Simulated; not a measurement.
# Ga4Mn5AlCu2, PBE: a self-consistent calculation at fixed positions

Program: an electronic-structure code (development build), plane waves with its own PAW datasets. The cell is a stack of two films. It was generated, and needn't be a real material.

## Input

Lengths are in Å, energies in eV and positions fractional. Keys for the starting density, mixing and convergence are left out.

```yaml
crystal:
  lattice:
    - [4.195941, -0.028785, -0.0998]
    - [2.073042, 3.618289, 0.025168]
    - [-0.266679, 0.231624, 11.378967]
  atoms:
    - { symbol: Ga, position: [0.972772, 0.310122, 0.213306] }
    - { symbol: Ga, position: [0.323701, 0.609734, 0.496261] }
    - { symbol: Ga, position: [0.346392, 0.702479, 0.044689] }
    - { symbol: Ga, position: [0.695795, 0.943771, 0.324369] }
    - { symbol: Mn, position: [0.328703, 0.63558, 0.265893] }
    - { symbol: Mn, position: [0.698557, 0.945053, 0.559926] }
    - { symbol: Mn, position: [0.691168, 0.956918, 0.128083] }
    - { symbol: Mn, position: [0.065423, 0.240594, 0.41678] }
    - { symbol: Al, position: [0.611317, 0.469619, 0.738874] }
    - { symbol: Cu, position: [0.953641, 0.832107, 0.835003] }
    - { symbol: Cu, position: [0.237453, 0.238624, 0.680316] }
    - { symbol: Mn, position: [0.274876, 0.171234, 0.923187] }
kpoints:
  mp_grid: { grid: [5, 5, 2], shift: [0.5, 0.0, 0.0] }
magnetization:
  spin_polarized: false
scf:
  occupations: { method: methfessel_paxton, width: 0.0182 }
  lower_state_search: "off"
hamiltonian:
  pseudopotentials: { kind: paw }
  xc: pbe
basis:
  ecutwfc: 420
```

## Result

- Free energy: -48408.0924 eV per cell, -4034.0077 eV per atom (its zero depends on the PAW datasets)
- Energy extrapolated to zero smearing: -48408.0921 eV per cell
- Valence electrons: 168
- k-points at the start of the run: 26
- Spin: not polarised

Electrons near each atom are the smooth valence density's integral over a sphere (radii in Å: Ga 1.40, Mn 1.40, Al 1.40, Cu 1.40). The spheres may overlap, only waves up to 11 Å⁻¹ are summed, and the values aren't ionic charges.

| Atom | Electrons |
|---|---|
| Ga 1 | 12.58 |
| Ga 2 | 12.41 |
| Ga 3 | 12.32 |
| Ga 4 | 12.64 |
| Mn 5 | 14.91 |
| Mn 6 | 14.56 |
| Mn 7 | 14.76 |
| Mn 8 | 14.70 |
| Al 9 | 2.12 |
| Cu 10 | 18.51 |
| Cu 11 | 18.77 |
| Mn 12 | 14.34 |

Long-wave Fourier components of the smooth valence density, as its integral over the cell times exp(-iG·r), in electrons:

| h k l | d, Å | Re | Im |
|---|---|---|---|
| 0 0 1 | 11.362 | -6.51 | -11.9 |
| 0 0 2 | 5.681 | -6.95 | 2.89 |
| 0 0 3 | 3.787 | -9.10 | 10.7 |
| 1 0 0 | 3.650 | 7.33 | -21.1 |
| 0 1 0 | 3.630 | 23.6 | 1.90 |
| 1 1 0 | 3.611 | -18.7 | 17.7 |
| 1 0 -1 | 3.539 | -13.5 | -11.0 |
| 0 1 1 | 3.499 | 13.7 | 20.0 |
| 1 1 -1 | 3.462 | 16.8 | 17.0 |
| 1 1 1 | 3.422 | -6.32 | -17.1 |
| 0 1 -1 | 3.418 | -1.83 | 2.62 |
| 1 0 1 | 3.415 | 13.8 | 7.78 |
| 1 0 -2 | 3.160 | -21.8 | -26.5 |
| 0 1 2 | 3.117 | -2.15 | 8.09 |

This state isn't known to be the ground state.
